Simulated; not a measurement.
# In3Dy3Pt3, r2SCAN: a self-consistent calculation at fixed positions

Program: an electronic-structure code (development build), plane waves with its own PAW datasets. The cell matches entry 1524354 of the Crystallography Open Database, at 1.023 times its volume per atom.

## Input

Lengths are in Å, energies in eV and positions fractional. Keys for the starting density, mixing and convergence are left out.

```yaml
crystal:
  lattice:
    - [7.63717059, 0.0, 0.0]
    - [-3.8185853, 6.61398117, 0.0]
    - [0.0, 0.0, 3.87903783]
  atoms:
    - { symbol: In, position: [0.245, 0.0, 0.0] }
    - { symbol: In, position: [0.755, 0.755, 0.0] }
    - { symbol: In, position: [0.0, 0.245, 0.0] }
    - { symbol: Dy, position: [0.585, 0.0, 0.5], spin: 5.0 }
    - { symbol: Dy, position: [0.415, 0.415, 0.5], spin: -5.0 }
    - { symbol: Dy, position: [0.0, 0.585, 0.5], spin: 5.0 }
    - { symbol: Pt, position: [0.3333, 0.6667, 0.0] }
    - { symbol: Pt, position: [0.6667, 0.3333, 0.0] }
    - { symbol: Pt, position: [0.0, 0.0, 0.5] }
kpoints:
  mp_grid: { grid: [3, 3, 5], shift: [0.0, 0.0, 0.0] }
magnetization:
  spin_polarized: true
scf:
  occupations: { method: fermi_dirac }
hamiltonian:
  pseudopotentials: { kind: paw }
  xc: r2scan
basis:
  ecutwfc: 500
```

## Result

- Free energy: -86310.1695 eV per cell, -9590.0188 eV per atom (its zero depends on the PAW datasets)
- Energy extrapolated to zero smearing: -86310.0176 eV per cell
- Valence electrons: 153
- k-points at the start of the run: 23 (the crystal's symmetry wasn't imposed)
- Spin: collinear
- Total spin moment of the cell: about 5.0 μB

Electrons near each atom are the smooth valence density's integral over a sphere (radii in Å: In 1.40, Dy 1.40, Pt 1.40). The spheres may overlap, only waves up to 11 Å⁻¹ are summed, and the values aren't ionic charges. The spin moments are the program's own, from other spheres that don't overlap.

| Atom | Electrons | Spin moment, μB |
|---|---|---|
| In 1 | 11.63 | 0.00 |
| In 2 | 11.63 | 0.01 |
| In 3 | 11.63 | 0.00 |
| Dy 4 | 17.75 | 4.81 |
| Dy 5 | 17.75 | -4.81 |
| Dy 6 | 17.75 | 4.81 |
| Pt 7 | 17.06 | 0.00 |
| Pt 8 | 17.06 | 0.00 |
| Pt 9 | 17.22 | 0.01 |

Long-wave Fourier components of the smooth valence density, as its integral over the cell times exp(-iG·r), in electrons:

| h k l | d, Å | Re | Im |
|---|---|---|---|
| 1 -1 0 | 6.614 | -0.69 | 0.00 |
| 1 0 0 | 6.614 | -0.67 | 0.00 |
| 0 1 0 | 6.614 | -0.67 | 0.00 |
| 0 0 1 | 3.879 | -3.12 | 0.00 |
| 2 -1 0 | 3.819 | 12.8 | -9.97 |
| 1 -2 0 | 3.819 | 12.8 | 9.97 |
| 1 1 0 | 3.819 | 12.8 | 9.97 |
| 1 -1 1 | 3.346 | -5.55 | 0.00 |
| 1 -1 -1 | 3.346 | -5.55 | 0.00 |
| 1 0 1 | 3.346 | -5.55 | 0.00 |
| 1 0 -1 | 3.346 | -5.55 | -0.01 |
| 0 1 1 | 3.346 | -5.55 | 0.00 |
| 0 1 -1 | 3.346 | -5.55 | -0.01 |
| 2 -2 0 | 3.307 | 18.1 | 0.00 |

This state isn't known to be the ground state. An open f shell has many self-consistent states, and a run often ends in a higher one.
